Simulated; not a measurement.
# Ni2O4ClPr, PBE: a self-consistent calculation at fixed positions

Program: an electronic-structure code (development build), plane waves with its own PAW datasets. The cell is a known structure type with other elements put in, then strained and with its atoms displaced. It was generated, and needn't be a real material.

## Input

Lengths are in Å, energies in eV and positions fractional. Keys for the starting density, mixing and convergence are left out.

```yaml
crystal:
  lattice:
    - [3.451292, 0.015547, -0.000532]
    - [0.015547, 3.465412, 0.005744]
    - [-0.001224, 0.013222, 7.948741]
  atoms:
    - { symbol: Ni, position: [0.526854, 0.489604, 0.717418] }
    - { symbol: Ni, position: [0.487795, 0.511803, 0.263776] }
    - { symbol: O, position: [0.513884, 0.984896, 0.83638] }
    - { symbol: O, position: [0.009522, 0.514148, 0.847877] }
    - { symbol: O, position: [0.523359, 0.018568, 0.156541] }
    - { symbol: O, position: [0.016552, 0.478724, 0.141969] }
    - { symbol: Cl, position: [0.995067, 0.004467, 0.507139] }
    - { symbol: Pr, position: [0.003279, 0.995539, 0.990674] }
kpoints:
  mp_grid: { grid: [5, 5, 3], shift: [0.5, 0.5, 0.0] }
magnetization:
  spin_polarized: false
scf:
  occupations: { method: fermi_dirac }
  lower_state_search: "off"
hamiltonian:
  pseudopotentials: { kind: paw }
  xc: pbe
basis:
  ecutwfc: 420
```

## Result

- Free energy: -21961.2503 eV per cell, -2745.1563 eV per atom (its zero depends on the PAW datasets)
- Energy extrapolated to zero smearing: -21961.1317 eV per cell
- Valence electrons: 80
- k-points at the start of the run: 38
- Spin: not polarised

Electrons near each atom are the smooth valence density's integral over a sphere (radii in Å: Ni 1.38, O 0.95, Cl 1.28, Pr 1.40). The spheres may overlap, only waves up to 11 Å⁻¹ are summed, and the values aren't ionic charges.

| Atom | Electrons |
|---|---|
| Ni 1 | 17.65 |
| Ni 2 | 17.83 |
| O 3 | 5.77 |
| O 4 | 5.79 |
| O 5 | 5.75 |
| O 6 | 5.77 |
| Cl 7 | 6.16 |
| Pr 8 | 11.48 |

Long-wave Fourier components of the smooth valence density, as its integral over the cell times exp(-iG·r), in electrons:

| h k l | d, Å | Re | Im |
|---|---|---|---|
| 0 0 1 | 7.949 | 13.0 | 1.01 |
| 0 0 2 | 3.974 | -23.2 | -3.29 |
| 0 1 0 | 3.465 | -17.5 | -0.12 |
| 1 0 0 | 3.451 | -17.3 | 1.63 |
| 0 1 1 | 3.180 | 5.92 | 0.83 |
| 0 1 -1 | 3.173 | 5.36 | -0.51 |
| 1 0 -1 | 3.166 | 10.1 | -1.46 |
| 1 0 1 | 3.165 | 3.57 | 0.46 |
| 0 0 3 | 2.650 | -3.56 | 1.79 |
| 0 1 2 | 2.616 | 27.8 | 2.98 |
| 0 1 -2 | 2.608 | 32.0 | -3.21 |
| 1 0 -2 | 2.606 | 31.0 | -4.26 |
| 1 0 2 | 2.605 | 33.2 | 1.84 |
| 1 1 0 | 2.456 | 15.5 | 0.24 |

This state isn't known to be the ground state.
